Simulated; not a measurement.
# O4I2Bi2Li2, r2SCAN: a self-consistent calculation at fixed positions

Program: an electronic-structure code (development build), plane waves with its own PAW datasets. The cell is a known structure type with other elements put in, at an estimated volume, with no exact symmetry. It was generated, and needn't be a real material.

## Input

Lengths are in Å, energies in eV and positions fractional. Keys for the starting density, mixing and convergence are left out.

```yaml
crystal:
  lattice:
    - [5.55315072, -0.00664971, 0.18437657]
    - [2.78428296, -6.51746698, 0.16305922]
    - [-0.17742644, 0.05884207, -5.43912408]
  atoms:
    - { symbol: O, position: [0.234781, 0.995345, 0.970464] }
    - { symbol: O, position: [0.767899, 0.980899, 0.483453] }
    - { symbol: O, position: [0.765117, 0.99034, 0.968767] }
    - { symbol: O, position: [0.202649, 0.013717, 0.525062] }
    - { symbol: I, position: [0.701823, 0.540423, 0.70247] }
    - { symbol: I, position: [0.241488, 0.496587, 0.241379] }
    - { symbol: Bi, position: [0.067791, 0.870247, 0.744263] }
    - { symbol: Bi, position: [0.918427, 0.189618, 0.26089] }
    - { symbol: Li, position: [0.404902, 0.203557, 0.739786] }
    - { symbol: Li, position: [0.590581, 0.757754, 0.261018] }
kpoints:
  mp_grid: { grid: [4, 3, 4], shift: [0.5, 0.5, 0.5] }
magnetization:
  spin_polarized: false
scf:
  occupations: { method: fermi_dirac, width: 0.0334 }
  lower_state_search: "off"
hamiltonian:
  pseudopotentials: { kind: paw }
  xc: r2scan
basis:
  ecutwfc: 500
```

## Result

- Free energy: -42560.5209 eV per cell, -4256.0521 eV per atom (its zero depends on the PAW datasets)
- Energy extrapolated to zero smearing: -42560.5129 eV per cell
- Valence electrons: 94
- k-points at the start of the run: 24
- Spin: not polarised

Electrons near each atom are the smooth valence density's integral over a sphere (radii in Å: O 0.95, I 1.40, Bi 1.40, Li 1.40). The spheres may overlap, only waves up to 11 Å⁻¹ are summed, and the values aren't ionic charges.

| Atom | Electrons |
|---|---|
| O 1 | 5.72 |
| O 2 | 5.62 |
| O 3 | 5.62 |
| O 4 | 5.78 |
| I 5 | 15.13 |
| I 6 | 15.14 |
| Bi 7 | 13.43 |
| Bi 8 | 12.66 |
| Li 9 | 2.41 |
| Li 10 | 2.36 |

Long-wave Fourier components of the smooth valence density, as its integral over the cell times exp(-iG·r), in electrons:

| h k l | d, Å | Re | Im |
|---|---|---|---|
| 0 1 0 | 6.513 | 7.66 | 1.74 |
| 0 0 1 | 5.429 | -5.04 | 1.75 |
| 1 1 0 | 5.104 | 17.9 | -3.10 |
| 1 0 0 | 5.099 | 16.3 | 0.51 |
| 0 1 -1 | 4.215 | 18.5 | -7.35 |
| 0 1 1 | 4.127 | -13.6 | 6.61 |
| 1 1 -1 | 3.854 | -13.4 | 1.70 |
| 1 0 -1 | 3.817 | 10.4 | -1.06 |
| 1 0 1 | 3.624 | -11.3 | -7.61 |
| 1 1 1 | 3.597 | 10.8 | 6.91 |
| 1 2 0 | 3.421 | 6.50 | 0.20 |
| 1 -1 0 | 3.416 | 12.6 | 2.08 |
| 0 2 0 | 3.256 | 29.0 | -1.76 |
| 1 2 -1 | 2.972 | 35.6 | -8.74 |

This state isn't known to be the ground state.
